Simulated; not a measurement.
# Co3Au2, PBE with spin-orbit coupling: a self-consistent calculation at fixed positions

Program: an electronic-structure code (development build), plane waves with its own PAW datasets. The cell is a known structure type with other elements put in, at an estimated volume. It was generated, and needn't be a real material.

## Input

Lengths are in Å, energies in eV and positions fractional. Keys for the starting density, mixing and convergence are left out.

```yaml
crystal:
  lattice:
    - [0.0, 3.20449832, 0.0]
    - [3.20449832, 0.0, 0.0]
    - [1.60224865, 1.60224865, -7.19589922]
  atoms:
    - { symbol: Co, position: [0.4, 0.4, 0.2], spin: 3, spin_axis: [0.21238, 0.21238, -0.95383] }
    - { symbol: Co, position: [0.6, 0.6, 0.8], spin: 3, spin_axis: [0.21238, 0.21238, -0.95383] }
    - { symbol: Au, position: [0.2, 0.2, 0.6] }
    - { symbol: Au, position: [0.8, 0.8, 0.4] }
    - { symbol: Co, position: [0.0, 0.0, 0.0], spin: 3, spin_axis: [0.21238, 0.21238, -0.95383] }
kpoints:
  mp_grid: { grid: [6, 6, 3], shift: [0.0, 0.0, 0.0] }
magnetization:
  noncollinear: true
  spin_orbit: true
scf:
  occupations: { method: fermi_dirac, width: 0.0399 }
hamiltonian:
  pseudopotentials: { kind: paw_fr }
  xc: pbe
basis:
  ecutwfc: 420
```

## Result

- Free energy: -41750.9847 eV per cell, -8350.1969 eV per atom (its zero depends on the PAW datasets)
- Energy extrapolated to zero smearing: -41750.9670 eV per cell
- Valence electrons: 89
- k-points at the start of the run: 34
- Spin: spinor wavefunctions
- Total spin moment of the cell: about (-0.2, -0.2, -5.7) μB

Electrons near each atom are the smooth valence density's integral over a sphere (radii in Å: Co 1.39, Au 1.40). The spheres may overlap, only waves up to 11 Å⁻¹ are summed, and the values aren't ionic charges. The spin moments are the program's own, under a smooth weight round each atom that overlaps its neighbours', so an atom can show some of a neighbour's spin and they needn't add up to the total.

| Atom | Electrons | Spin moment (x, y, z), μB |
|---|---|---|
| Co 1 | 16.43 | -0.08, -0.08, -1.80 |
| Co 2 | 16.43 | -0.08, -0.08, -1.80 |
| Au 3 | 18.09 | 0.00, 0.00, -0.04 |
| Au 4 | 18.09 | 0.00, 0.00, -0.04 |
| Co 5 | 16.30 | -0.09, -0.09, -1.98 |

Long-wave Fourier components of the smooth valence density, as its integral over the cell times exp(-iG·r), in electrons:

| h k l | d, Å | Re | Im |
|---|---|---|---|
| 0 0 1 | 7.196 | -2.14 | 0.00 |
| 0 0 2 | 3.598 | -0.14 | 0.00 |
| 0 1 0 | 3.128 | -0.46 | 0.00 |
| 1 0 0 | 3.128 | -0.46 | 0.00 |
| 0 1 1 | 3.128 | -0.46 | 0.00 |
| 1 0 1 | 3.128 | -0.46 | 0.00 |
| 0 1 -1 | 2.665 | 2.10 | 0.00 |
| 1 0 -1 | 2.665 | 2.10 | 0.00 |
| 0 1 2 | 2.665 | 2.10 | 0.00 |
| 1 0 2 | 2.665 | 2.10 | 0.00 |
| 0 0 3 | 2.399 | -1.11 | 0.00 |
| 1 -1 0 | 2.266 | 48.5 | 0.00 |
| 1 1 1 | 2.266 | 48.5 | 0.00 |
| 1 1 0 | 2.161 | 3.57 | 0.00 |

This state isn't known to be the ground state.
